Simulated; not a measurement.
# KCd4P3, PBE: a self-consistent calculation at fixed positions

Program: an electronic-structure code (development build), plane waves with its own PAW datasets. The cell matches entry 4326069 of the Crystallography Open Database, at 0.971 times its volume per atom.

## Input

Lengths are in Å, energies in eV and positions fractional. Keys for the starting density, mixing and convergence are left out.

```yaml
crystal:
  lattice:
    - [4.311037, 0.0, 0.0]
    - [-2.155518, 3.733472, 0.0]
    - [-2.155518, 1.244491, 11.678904]
  atoms:
    - { symbol: K, position: [0.5, 0.5, 0.5] }
    - { symbol: Cd, position: [0.09027, 0.90973, 0.27081] }
    - { symbol: Cd, position: [0.90973, 0.09027, 0.72919] }
    - { symbol: Cd, position: [0.30177, 0.69823, 0.90531] }
    - { symbol: Cd, position: [0.69823, 0.30177, 0.09469] }
    - { symbol: P, position: [0.22904, 0.77096, 0.68712] }
    - { symbol: P, position: [0.77096, 0.22904, 0.31288] }
    - { symbol: P, position: [0.0, 0.0, 0.0] }
kpoints:
  mp_grid: { grid: [5, 5, 2], shift: [0.0, 0.0, 0.0] }
magnetization:
  spin_polarized: false
scf:
  occupations: { method: fermi_dirac }
  lower_state_search: "off"
hamiltonian:
  pseudopotentials: { kind: paw }
  xc: pbe
basis:
  ecutwfc: 420
```

## Result

- Free energy: -36824.1724 eV per cell, -4603.0215 eV per atom (its zero depends on the PAW datasets)
- Energy extrapolated to zero smearing: -36824.1648 eV per cell
- Valence electrons: 104
- k-points at the start of the run: 18
- Spin: not polarised

Electrons near each atom are the smooth valence density's integral over a sphere (radii in Å: K 1.40, Cd 1.40, P 1.39). The spheres may overlap, only waves up to 11 Å⁻¹ are summed, and the values aren't ionic charges.

| Atom | Electrons |
|---|---|
| K 1 | 7.86 |
| Cd 2 | 18.84 |
| Cd 3 | 18.84 |
| Cd 4 | 18.76 |
| Cd 5 | 18.76 |
| P 6 | 4.58 |
| P 7 | 4.58 |
| P 8 | 4.47 |

Long-wave Fourier components of the smooth valence density, as its integral over the cell times exp(-iG·r), in electrons:

| h k l | d, Å | Re | Im |
|---|---|---|---|
| 0 0 1 | 11.679 | 19.6 | 0.00 |
| 0 0 2 | 5.840 | -15.4 | 0.00 |
| 0 0 3 | 3.893 | 7.27 | 0.00 |
| 0 1 0 | 3.712 | 13.3 | 0.00 |
| 1 -1 -1 | 3.712 | 13.3 | 0.00 |
| 1 0 0 | 3.712 | 13.3 | 0.00 |
| 1 -1 0 | 3.651 | -7.78 | 0.00 |
| 0 1 1 | 3.651 | -7.78 | 0.00 |
| 1 0 -1 | 3.651 | -7.78 | 0.00 |
| 1 0 1 | 3.434 | 1.12 | 0.00 |
| 1 -1 -2 | 3.434 | 1.12 | 0.00 |
| 0 1 -1 | 3.434 | 1.12 | 0.00 |
| 0 1 2 | 3.295 | -56.2 | 0.00 |
| 1 0 -2 | 3.295 | -56.2 | 0.00 |

This state isn't known to be the ground state.
